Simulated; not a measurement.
# Te2CoSc6, r2SCAN: a self-consistent calculation at fixed positions

Program: an electronic-structure code (development build), plane waves with its own PAW datasets. The cell is a known structure type with other elements put in, at an estimated volume. It was generated, and needn't be a real material.

## Input

Lengths are in Å, energies in eV and positions fractional. Keys for the starting density, mixing and convergence are left out.

```yaml
crystal:
  lattice:
    - [7.671596, 0.0, 0.0]
    - [-3.835798, 6.643802, 0.0]
    - [0.0, 0.0, 3.886593]
  atoms:
    - { symbol: Te, position: [0.3333, 0.6667, 0.0] }
    - { symbol: Te, position: [0.6667, 0.3333, 0.0] }
    - { symbol: Co, position: [0.0, 0.0, 0.5] }
    - { symbol: Sc, position: [0.6126, 0.0, 0.5] }
    - { symbol: Sc, position: [0.3874, 0.3874, 0.5] }
    - { symbol: Sc, position: [0.0, 0.6126, 0.5] }
    - { symbol: Sc, position: [0.2386, 0.0, 0.0] }
    - { symbol: Sc, position: [0.7614, 0.7614, 0.0] }
    - { symbol: Sc, position: [0.0, 0.2386, 0.0] }
kpoints:
  mp_grid: { grid: [3, 3, 5], shift: [0.0, 0.0, 0.5] }
magnetization:
  spin_polarized: false
scf:
  occupations: { method: fermi_dirac, width: 0.0216 }
  lower_state_search: "off"
hamiltonian:
  pseudopotentials: { kind: paw }
  xc: r2scan
basis:
  ecutwfc: 500
```

## Result

- Free energy: -31970.9699 eV per cell, -3552.3300 eV per atom (its zero depends on the PAW datasets)
- Energy extrapolated to zero smearing: -31970.9585 eV per cell
- Valence electrons: 115
- k-points at the start of the run: 12
- Spin: not polarised

Electrons near each atom are the smooth valence density's integral over a sphere (radii in Å: Te 1.40, Co 1.39, Sc 1.40). The spheres may overlap, only waves up to 11 Å⁻¹ are summed, and the values aren't ionic charges.

| Atom | Electrons |
|---|---|
| Te 1 | 14.30 |
| Te 2 | 14.30 |
| Co 3 | 16.67 |
| Sc 4 | 9.45 |
| Sc 5 | 9.45 |
| Sc 6 | 9.45 |
| Sc 7 | 9.57 |
| Sc 8 | 9.57 |
| Sc 9 | 9.57 |

Long-wave Fourier components of the smooth valence density, as its integral over the cell times exp(-iG·r), in electrons:

| h k l | d, Å | Re | Im |
|---|---|---|---|
| 0 1 0 | 6.644 | 7.96 | 0.00 |
| 1 0 0 | 6.644 | 7.96 | 0.00 |
| 1 -1 0 | 6.644 | 7.95 | 0.00 |
| 0 0 1 | 3.887 | 8.47 | 0.00 |
| 1 1 0 | 3.836 | 19.9 | 3.30 |
| 1 -2 0 | 3.836 | 19.9 | 3.30 |
| 2 -1 0 | 3.836 | 19.9 | -3.30 |
| 0 1 1 | 3.355 | -12.2 | 0.00 |
| 0 1 -1 | 3.355 | -12.2 | 0.00 |
| 1 0 1 | 3.355 | -12.2 | 0.00 |
| 1 0 -1 | 3.355 | -12.2 | 0.00 |
| 1 -1 1 | 3.355 | -12.2 | 0.00 |
| 1 -1 -1 | 3.355 | -12.2 | 0.00 |
| 0 2 0 | 3.322 | 5.16 | 0.00 |

This state isn't known to be the ground state.
